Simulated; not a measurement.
# Br4Rb2I2Pd, a composed functional: a self-consistent calculation at fixed positions

Program: an electronic-structure code (development build), plane waves with its own PAW datasets. The cell matches entry 1535202 of the Crystallography Open Database, at 1.020 times its volume per atom.

## Input

Lengths are in Å, energies in eV and positions fractional. Keys for the starting density, mixing and convergence are left out.

```yaml
crystal:
  lattice:
    - [-4.232471, 4.232471, 4.540977]
    - [4.232471, -4.232471, 4.540977]
    - [4.232471, 4.232471, -4.540977]
  atoms:
    - { symbol: Br, position: [0.2043, 0.2043, 0.4086] }
    - { symbol: Br, position: [0.2043, 0.7957, 0.0] }
    - { symbol: Br, position: [0.7957, 0.7957, 0.5914] }
    - { symbol: Br, position: [0.7957, 0.2043, 0.0] }
    - { symbol: Rb, position: [0.25, 0.75, 0.5] }
    - { symbol: Rb, position: [0.75, 0.25, 0.5] }
    - { symbol: I, position: [0.3473, 0.3473, 0.0] }
    - { symbol: I, position: [0.6527, 0.6527, 0.0] }
    - { symbol: Pd, position: [0.0, 0.0, 0.0] }
kpoints:
  mp_grid: { grid: [3, 3, 3], shift: [0.5, 0.5, 0.5] }
magnetization:
  spin_polarized: false
scf:
  occupations: { method: fermi_dirac }
  lower_state_search: "off"
hamiltonian:
  pseudopotentials: { kind: paw }
  xc: { exchange: r2scan, correlation: pbe }
basis:
  ecutwfc: 500
```

## Result

- Free energy: -39775.2153 eV per cell, -4419.4684 eV per atom (its zero depends on the PAW datasets)
- Energy extrapolated to zero smearing: -39775.2147 eV per cell
- Valence electrons: 98
- k-points at the start of the run: 6
- Spin: not polarised

Electrons near each atom are the smooth valence density's integral over a sphere (radii in Å: Br 1.40, Rb 1.40, I 1.40, Pd 1.40). The spheres may overlap, only waves up to 11 Å⁻¹ are summed, and the values aren't ionic charges.

| Atom | Electrons |
|---|---|
| Br 1 | 6.14 |
| Br 2 | 6.14 |
| Br 3 | 6.14 |
| Br 4 | 6.14 |
| Rb 5 | 7.45 |
| Rb 6 | 7.45 |
| I 7 | 15.02 |
| I 8 | 15.02 |
| Pd 9 | 17.31 |

Long-wave Fourier components of the smooth valence density, as its integral over the cell times exp(-iG·r), in electrons:

| h k l | d, Å | Re | Im |
|---|---|---|---|
| 0 1 0 | 6.192 | 5.60 | 0.00 |
| 0 1 -1 | 6.192 | 5.60 | 0.00 |
| 1 0 0 | 6.192 | 5.60 | 0.00 |
| 1 0 -1 | 6.192 | 5.60 | 0.00 |
| 0 0 1 | 5.986 | 32.9 | 0.00 |
| 1 -1 0 | 5.986 | 32.9 | 0.00 |
| 1 1 -1 | 4.541 | 12.5 | 0.00 |
| 1 -1 1 | 4.232 | 35.7 | 0.00 |
| 1 -1 -1 | 4.232 | 35.7 | 0.00 |
| 0 2 -1 | 3.618 | 16.5 | 0.00 |
| 1 1 0 | 3.618 | 16.5 | 0.00 |
| 1 1 -2 | 3.618 | 16.5 | 0.00 |
| 2 0 -1 | 3.618 | 16.5 | 0.00 |
| 0 1 1 | 3.494 | -3.70 | 0.00 |

This state isn't known to be the ground state.
